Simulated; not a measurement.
# NaWCl3, PBEsol with spin-orbit coupling: a self-consistent calculation at fixed positions

Program: an electronic-structure code (development build), plane waves with its own PAW datasets. The cell is a known structure type with other elements put in, at an estimated volume. It was generated, and needn't be a real material.

## Input

Lengths are in Å, energies in eV and positions fractional. Keys for the starting density, mixing and convergence are left out.

```yaml
crystal:
  lattice:
    - [4.73225594, 0.0, 0.0]
    - [0.0, 4.73225594, 0.0]
    - [0.0, 0.0, 4.73225594]
  atoms:
    - { symbol: Na, position: [0.0, 0.0, 0.0] }
    - { symbol: W, position: [0.5, 0.5, 0.5], spin: 1, spin_axis: [0.07579, 0.93558, -0.34489] }
    - { symbol: Cl, position: [0.5, 0.5, 0.0] }
    - { symbol: Cl, position: [0.0, 0.5, 0.5] }
    - { symbol: Cl, position: [0.5, 0.0, 0.5] }
kpoints:
  mp_grid: { grid: [4, 4, 4], shift: [0.0, 0.0, 0.0] }
magnetization:
  noncollinear: true
  spin_orbit: true
scf:
  occupations: { method: fermi_dirac }
hamiltonian:
  pseudopotentials: { kind: paw_fr }
  xc: pbesol
basis:
  ecutwfc: 420
```

## Result

- Free energy: -14941.2118 eV per cell, -2988.2424 eV per atom (its zero depends on the PAW datasets)
- Energy extrapolated to zero smearing: -14941.1578 eV per cell
- Valence electrons: 44
- k-points at the start of the run: 36
- Spin: spinor wavefunctions, with every site's spin moment under 0.01 μB

Electrons near each atom are the smooth valence density's integral over a sphere (radii in Å: Na 1.40, W 1.40, Cl 1.28). The spheres may overlap, only waves up to 11 Å⁻¹ are summed, and the values aren't ionic charges.

| Atom | Electrons |
|---|---|
| Na 1 | 8.07 |
| W 2 | 12.74 |
| Cl 3 | 6.41 |
| Cl 4 | 6.41 |
| Cl 5 | 6.41 |

Long-wave Fourier components of the smooth valence density, as its integral over the cell times exp(-iG·r), in electrons:

| h k l | d, Å | Re | Im |
|---|---|---|---|
| 0 0 1 | 4.732 | -8.28 | 0.00 |
| 0 1 0 | 4.732 | -8.28 | 0.00 |
| 1 0 0 | 4.732 | -8.28 | 0.00 |
| 0 1 1 | 3.346 | 11.1 | 0.00 |
| 0 1 -1 | 3.346 | 11.1 | 0.00 |
| 1 0 1 | 3.346 | 11.1 | 0.00 |
| 1 0 -1 | 3.346 | 11.1 | 0.00 |
| 1 1 0 | 3.346 | 11.1 | 0.00 |
| 1 -1 0 | 3.346 | 11.1 | 0.00 |
| 1 1 1 | 2.732 | 8.79 | 0.00 |
| 1 1 -1 | 2.732 | 8.79 | 0.00 |
| 1 -1 1 | 2.732 | 8.79 | 0.00 |
| 1 -1 -1 | 2.732 | 8.79 | 0.00 |
| 0 0 2 | 2.366 | 18.0 | 0.00 |

This state isn't known to be the ground state.
